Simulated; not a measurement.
# GaNa, PBE: a self-consistent calculation at fixed positions

Program: an electronic-structure code (development build), plane waves with its own PAW datasets. The cell is a known structure type with other elements put in, then strained and with its atoms displaced. It was generated, and needn't be a real material.

## Input

Lengths are in Å, energies in eV and positions fractional. Keys for the starting density, mixing and convergence are left out.

```yaml
crystal:
  lattice:
    - [3.166144, 0.023776, 4.6e-05]
    - [0.023776, 3.180222, -0.00351]
    - [4.6e-05, -0.00351, 3.177954]
  atoms:
    - { symbol: Ga, position: [0.028755, 0.005958, 0.990711] }
    - { symbol: Na, position: [0.473673, 0.493218, 0.549572] }
kpoints:
  mp_grid: { grid: [6, 6, 6], shift: [0.5, 0.5, 0.0] }
magnetization:
  spin_polarized: false
scf:
  occupations: { method: fermi_dirac, width: 0.0453 }
  lower_state_search: "off"
hamiltonian:
  pseudopotentials: { kind: paw }
  xc: pbe
basis:
  ecutwfc: 420
```

## Result

- Free energy: -5268.5051 eV per cell, -2634.2525 eV per atom (its zero depends on the PAW datasets)
- Energy extrapolated to zero smearing: -5268.5009 eV per cell
- Valence electrons: 22
- k-points at the start of the run: 108
- Spin: not polarised

Electrons near each atom are the smooth valence density's integral over a sphere (radii in Å: Ga 1.40, Na 1.40). The spheres may overlap, only waves up to 11 Å⁻¹ are summed, and the values aren't ionic charges.

| Atom | Electrons |
|---|---|
| Ga 1 | 12.05 |
| Na 2 | 8.72 |

Long-wave Fourier components of the smooth valence density, as its integral over the cell times exp(-iG·r), in electrons:

| h k l | d, Å | Re | Im |
|---|---|---|---|
| 0 1 0 | 3.180 | 2.56 | -0.64 |
| 0 0 1 | 3.178 | 2.87 | 2.64 |
| 1 0 0 | 3.166 | 2.49 | -2.80 |
| 1 1 0 | 2.261 | 13.0 | -0.46 |
| 0 1 -1 | 2.250 | 12.9 | 1.26 |
| 0 1 1 | 2.245 | 13.0 | -1.36 |
| 1 0 1 | 2.243 | 13.1 | -1.75 |
| 1 0 -1 | 2.243 | 12.4 | 0.83 |
| 1 -1 0 | 2.227 | 13.1 | -0.38 |
| 1 1 -1 | 1.843 | 1.86 | -4.25 |
| 1 1 1 | 1.841 | 1.40 | -0.51 |
| 1 -1 1 | 1.825 | 1.51 | 0.39 |
| 1 -1 -1 | 1.822 | 1.77 | -3.36 |
| 0 2 0 | 1.590 | 9.96 | -0.06 |

This state isn't known to be the ground state.
